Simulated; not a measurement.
# I6Tl2Cl2, r2SCAN: a self-consistent calculation at fixed positions

Program: an electronic-structure code (development build), plane waves with its own PAW datasets. The cell is a known structure type with other elements put in, at an estimated volume. It was generated, and needn't be a real material.

## Input

Lengths are in Å, energies in eV and positions fractional. Keys for the starting density, mixing and convergence are left out.

```yaml
crystal:
  lattice:
    - [4.610532, 0.0, 0.0]
    - [2.305266, -7.419218, 0.0]
    - [0.0, 0.0, -11.819909]
  atoms:
    - { symbol: I, position: [0.9224, 0.1552, 0.75] }
    - { symbol: I, position: [0.0776, 0.8448, 0.25] }
    - { symbol: Tl, position: [0.2489, 0.5022, 0.75] }
    - { symbol: Tl, position: [0.7511, 0.4978, 0.25] }
    - { symbol: I, position: [0.6436, 0.7128, 0.9435] }
    - { symbol: I, position: [0.3564, 0.2872, 0.4435] }
    - { symbol: I, position: [0.3564, 0.2872, 0.0565] }
    - { symbol: I, position: [0.6436, 0.7128, 0.5565] }
    - { symbol: Cl, position: [0.0, 0.0, 0.0] }
    - { symbol: Cl, position: [0.0, 0.0, 0.5] }
kpoints:
  mp_grid: { grid: [4, 3, 2], shift: [0.0, 0.5, 0.0] }
magnetization:
  spin_polarized: false
scf:
  occupations: { method: fermi_dirac }
  lower_state_search: "off"
hamiltonian:
  pseudopotentials: { kind: paw }
  xc: r2scan
basis:
  ecutwfc: 500
```

## Result

- Free energy: -70252.2141 eV per cell, -7025.2214 eV per atom (its zero depends on the PAW datasets)
- Energy extrapolated to zero smearing: -70251.9613 eV per cell
- Valence electrons: 142
- k-points at the start of the run: 14
- Spin: not polarised

Electrons near each atom are the smooth valence density's integral over a sphere (radii in Å: I 1.40, Tl 1.40, Cl 1.28). The spheres may overlap, only waves up to 11 Å⁻¹ are summed, and the values aren't ionic charges.

| Atom | Electrons |
|---|---|
| I 1 | 14.93 |
| I 2 | 14.93 |
| Tl 3 | 11.10 |
| Tl 4 | 11.10 |
| I 5 | 14.93 |
| I 6 | 14.93 |
| I 7 | 14.93 |
| I 8 | 14.93 |
| Cl 9 | 5.97 |
| Cl 10 | 5.97 |

Long-wave Fourier components of the smooth valence density, as its integral over the cell times exp(-iG·r), in electrons:

| h k l | d, Å | Re | Im |
|---|---|---|---|
| 0 1 0 | 7.419 | -7.30 | 0.00 |
| 0 1 1 | 6.284 | 4.17 | 0.00 |
| 0 1 -1 | 6.284 | -4.17 | 0.00 |
| 0 0 2 | 5.910 | 5.35 | 0.00 |
| 0 1 2 | 4.623 | 5.15 | 0.00 |
| 0 1 -2 | 4.623 | 5.15 | 0.00 |
| 1 0 0 | 4.403 | 0.80 | 0.00 |
| 1 1 0 | 4.403 | 0.80 | 0.00 |
| 1 0 1 | 4.126 | -7.60 | 0.00 |
| 1 0 -1 | 4.126 | 7.60 | 0.00 |
| 1 1 1 | 4.126 | 7.60 | 0.00 |
| 1 1 -1 | 4.126 | -7.60 | 0.00 |
| 0 2 0 | 3.710 | -25.4 | 0.00 |
| 0 2 1 | 3.539 | 28.8 | 0.00 |

This state isn't known to be the ground state.
